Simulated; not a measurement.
# W2, r2SCAN +U: a self-consistent calculation at fixed positions

Program: an electronic-structure code (development build), plane waves with its own PAW datasets. The cell matches entry 9006489 of the Crystallography Open Database, at 1.030 times its volume per atom.

## Input

Lengths are in Å, energies in eV and positions fractional. Keys for the starting density, mixing and convergence are left out.

```yaml
crystal:
  lattice:
    - [0.0, 3.20499416, 0.0]
    - [1.60249708, -1.60249708, 1.60249708]
    - [-3.20499416, 0.0, 3.20499416]
  atoms:
    - { symbol: W, position: [0.0, 0.0, 0.0] }
    - { symbol: W, position: [0.5, 0.0, 0.5] }
kpoints:
  mp_grid: { grid: [7, 8, 4], shift: [0.5, 0.0, 0.0] }
magnetization:
  spin_polarized: true
scf:
  occupations: { method: fermi_dirac, width: 0.1147 }
hamiltonian:
  pseudopotentials: { kind: paw }
  xc: r2scan
  hubbard:
    projectors: all-electron-ortho-atomic
    sites: [{ species: W, l: d, u_eff: 1.87 }]
basis:
  ecutwfc: 500
```

## Result

- Free energy: -20790.0528 eV per cell, -10395.0264 eV per atom (its zero depends on the PAW datasets)
- Energy extrapolated to zero smearing: -20790.0397 eV per cell
- Valence electrons: 28
- k-points at the start of the run: 87
- Spin: collinear, with every site's spin moment under 0.01 μB

Electrons near each atom are the smooth valence density's integral over a sphere (radii in Å: W 1.40). The spheres may overlap, only waves up to 11 Å⁻¹ are summed, and the values aren't ionic charges.

| Atom | Electrons |
|---|---|
| W 1 | 12.57 |
| W 2 | 12.57 |

Long-wave Fourier components of the smooth valence density, as its integral over the cell times exp(-iG·r), in electrons:

| h k l | d, Å | Re | Im |
|---|---|---|---|
| 0 0 2 | 2.266 | 9.76 | 0.00 |
| 1 0 -1 | 2.266 | 9.78 | 0.00 |
| 1 -1 1 | 2.266 | 9.75 | 0.00 |
| 0 1 0 | 2.266 | 9.77 | 0.00 |
| 1 0 1 | 2.266 | 9.78 | 0.00 |
| 1 -1 -1 | 2.266 | 9.75 | 0.00 |
| 0 1 -2 | 1.603 | 4.39 | 0.00 |
| 0 1 2 | 1.603 | 4.39 | 0.00 |
| 2 -1 0 | 1.603 | 4.39 | 0.00 |
| 1 0 3 | 1.308 | 2.19 | 0.00 |
| 1 0 -3 | 1.308 | 2.19 | 0.00 |
| 1 -1 3 | 1.308 | 2.17 | 0.00 |
| 1 -1 -3 | 1.308 | 2.17 | 0.00 |
| 2 -1 2 | 1.308 | 2.18 | 0.00 |

This state isn't known to be the ground state.
